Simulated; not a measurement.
# Pt4In2Sr4Be, PBE: a self-consistent calculation at fixed positions

Program: an electronic-structure code (development build), plane waves with its own PAW datasets. The cell is a crystal's, with a point defect. It was generated, and needn't be a real material.

## Input

Lengths are in Å, energies in eV and positions fractional. Keys for the starting density, mixing and convergence are left out.

```yaml
crystal:
  lattice:
    - [5.228888, 3.050328, -0.063759]
    - [5.167253, -2.944673, -0.098512]
    - [2.043135, -0.02744, -7.973599]
  atoms:
    - { symbol: Pt, position: [0.319004, 0.956195, 0.99108] }
    - { symbol: Pt, position: [0.972971, 0.704085, 0.518891] }
    - { symbol: Pt, position: [0.76438, 0.977368, 0.979135] }
    - { symbol: Pt, position: [0.953998, 0.336497, 0.502621] }
    - { symbol: In, position: [0.139258, 0.875532, 0.767093] }
    - { symbol: In, position: [0.881203, 0.123324, 0.251371] }
    - { symbol: Sr, position: [0.477272, 0.229884, 0.648047] }
    - { symbol: Sr, position: [0.757624, 0.49061, 0.850569] }
    - { symbol: Sr, position: [0.500124, 0.801225, 0.348885] }
    - { symbol: Sr, position: [0.212704, 0.453998, 0.169639] }
    - { symbol: Be, position: [0.875361, 0.807496, 0.29765] }
kpoints:
  mp_grid: { grid: [4, 4, 3], shift: [0.0, 0.5, 0.5] }
magnetization:
  spin_polarized: false
scf:
  occupations: { method: gaussian, width: 0.0396 }
  lower_state_search: "off"
hamiltonian:
  pseudopotentials: { kind: paw }
  xc: pbe
basis:
  ecutwfc: 420
```

## Result

- Free energy: -75557.6043 eV per cell, -6868.8731 eV per atom (its zero depends on the PAW datasets)
- Energy extrapolated to zero smearing: -75557.6024 eV per cell
- Valence electrons: 140
- k-points at the start of the run: 24
- Spin: not polarised

Electrons near each atom are the smooth valence density's integral over a sphere (radii in Å: Pt 1.40, In 1.40, Sr 1.40, Be 1.31). The spheres may overlap, only waves up to 11 Å⁻¹ are summed, and the values aren't ionic charges.

| Atom | Electrons |
|---|---|
| Pt 1 | 16.99 |
| Pt 2 | 17.42 |
| Pt 3 | 17.05 |
| Pt 4 | 17.24 |
| In 5 | 11.75 |
| In 6 | 11.83 |
| Sr 7 | 8.10 |
| Sr 8 | 8.16 |
| Sr 9 | 8.22 |
| Sr 10 | 8.19 |
| Be 11 | 3.78 |

Long-wave Fourier components of the smooth valence density, as its integral over the cell times exp(-iG·r), in electrons:

| h k l | d, Å | Re | Im |
|---|---|---|---|
| 0 0 1 | 7.940 | -0.26 | 2.98 |
| 1 0 0 | 5.197 | 27.4 | 7.50 |
| 0 1 0 | 5.094 | 21.9 | 6.31 |
| 1 1 0 | 5.014 | -0.92 | -1.86 |
| 1 1 1 | 4.856 | 8.52 | 2.16 |
| 1 0 1 | 4.624 | -20.2 | -6.25 |
| 0 1 1 | 4.599 | 25.7 | 4.85 |
| 1 0 -1 | 4.117 | -25.8 | -3.87 |
| 0 1 -1 | 4.031 | 35.1 | 3.22 |
| 0 0 2 | 3.970 | 24.5 | 4.75 |
| 1 1 -1 | 3.811 | 8.47 | -2.72 |
| 1 1 2 | 3.610 | -5.86 | 3.19 |
| 0 1 2 | 3.376 | -5.80 | 13.2 |
| 1 0 2 | 3.366 | -0.80 | 4.94 |

This state isn't known to be the ground state.
